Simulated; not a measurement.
# Cu6S6, r2SCAN: a self-consistent calculation at fixed positions

Program: an electronic-structure code (development build), plane waves with its own PAW datasets. The cell matches entry 1010955 of the Crystallography Open Database, at 1.029 times its volume per atom.

## Input

Lengths are in Å, energies in eV and positions fractional. Keys for the starting density, mixing and convergence are left out.

```yaml
crystal:
  lattice:
    - [3.83669963, 0.0, 0.0]
    - [-1.91834982, 3.32268285, 0.0]
    - [0.0, 0.0, 16.55837778]
  atoms:
    - { symbol: Cu, position: [0.3333, 0.6667, 0.107] }
    - { symbol: Cu, position: [0.6666, 0.3333, 0.607] }
    - { symbol: Cu, position: [0.3333, 0.6667, 0.393] }
    - { symbol: Cu, position: [0.6667, 0.3334, 0.893] }
    - { symbol: Cu, position: [0.3333, 0.6667, 0.75] }
    - { symbol: Cu, position: [0.6666, 0.3333, 0.25] }
    - { symbol: S, position: [0.0, 0.0, 0.0625] }
    - { symbol: S, position: [0.0, 0.0, 0.5625] }
    - { symbol: S, position: [0.0, 0.0, 0.4375] }
    - { symbol: S, position: [0.0, 0.0, 0.9375] }
    - { symbol: S, position: [0.3333, 0.6667, 0.25] }
    - { symbol: S, position: [0.6666, 0.3333, 0.75] }
kpoints:
  mp_grid: { grid: [5, 5, 1], shift: [0.0, 0.0, 0.0] }
magnetization:
  spin_polarized: false
scf:
  occupations: { method: fermi_dirac }
  lower_state_search: "off"
hamiltonian:
  pseudopotentials: { kind: paw }
  xc: r2scan
basis:
  ecutwfc: 500
```

## Result

- Free energy: -45225.6751 eV per cell, -3768.8063 eV per atom (its zero depends on the PAW datasets)
- Energy extrapolated to zero smearing: -45225.6157 eV per cell
- Valence electrons: 150
- k-points at the start of the run: 13
- Spin: not polarised

Electrons near each atom are the smooth valence density's integral over a sphere (radii in Å: Cu 1.40, S 1.32). The spheres may overlap, only waves up to 11 Å⁻¹ are summed, and the values aren't ionic charges.

| Atom | Electrons |
|---|---|
| Cu 1 | 18.64 |
| Cu 2 | 18.64 |
| Cu 3 | 18.64 |
| Cu 4 | 18.64 |
| Cu 5 | 18.80 |
| Cu 6 | 18.80 |
| S 7 | 5.52 |
| S 8 | 5.52 |
| S 9 | 5.52 |
| S 10 | 5.52 |
| S 11 | 5.59 |
| S 12 | 5.59 |

Long-wave Fourier components of the smooth valence density, as its integral over the cell times exp(-iG·r), in electrons:

| h k l | d, Å | Re | Im |
|---|---|---|---|
| 0 0 2 | 8.279 | -15.7 | 0.00 |
| 0 0 4 | 4.140 | -18.3 | 0.00 |
| 0 1 0 | 3.323 | -36.7 | 0.00 |
| 1 -1 0 | 3.323 | -36.8 | -0.02 |
| 1 0 0 | 3.323 | -36.8 | -0.01 |
| 0 1 1 | 3.258 | 11.6 | 0.00 |
| 0 1 -1 | 3.258 | -11.6 | 0.01 |
| 1 -1 1 | 3.258 | 11.6 | 0.00 |
| 1 -1 -1 | 3.258 | -11.6 | 0.00 |
| 1 0 1 | 3.258 | -11.6 | 0.01 |
| 1 0 -1 | 3.258 | 11.6 | 0.00 |
| 0 1 2 | 3.084 | 18.3 | -0.01 |
| 0 1 -2 | 3.084 | 18.3 | 0.01 |
| 1 -1 2 | 3.084 | 18.4 | 0.00 |

This state isn't known to be the ground state.
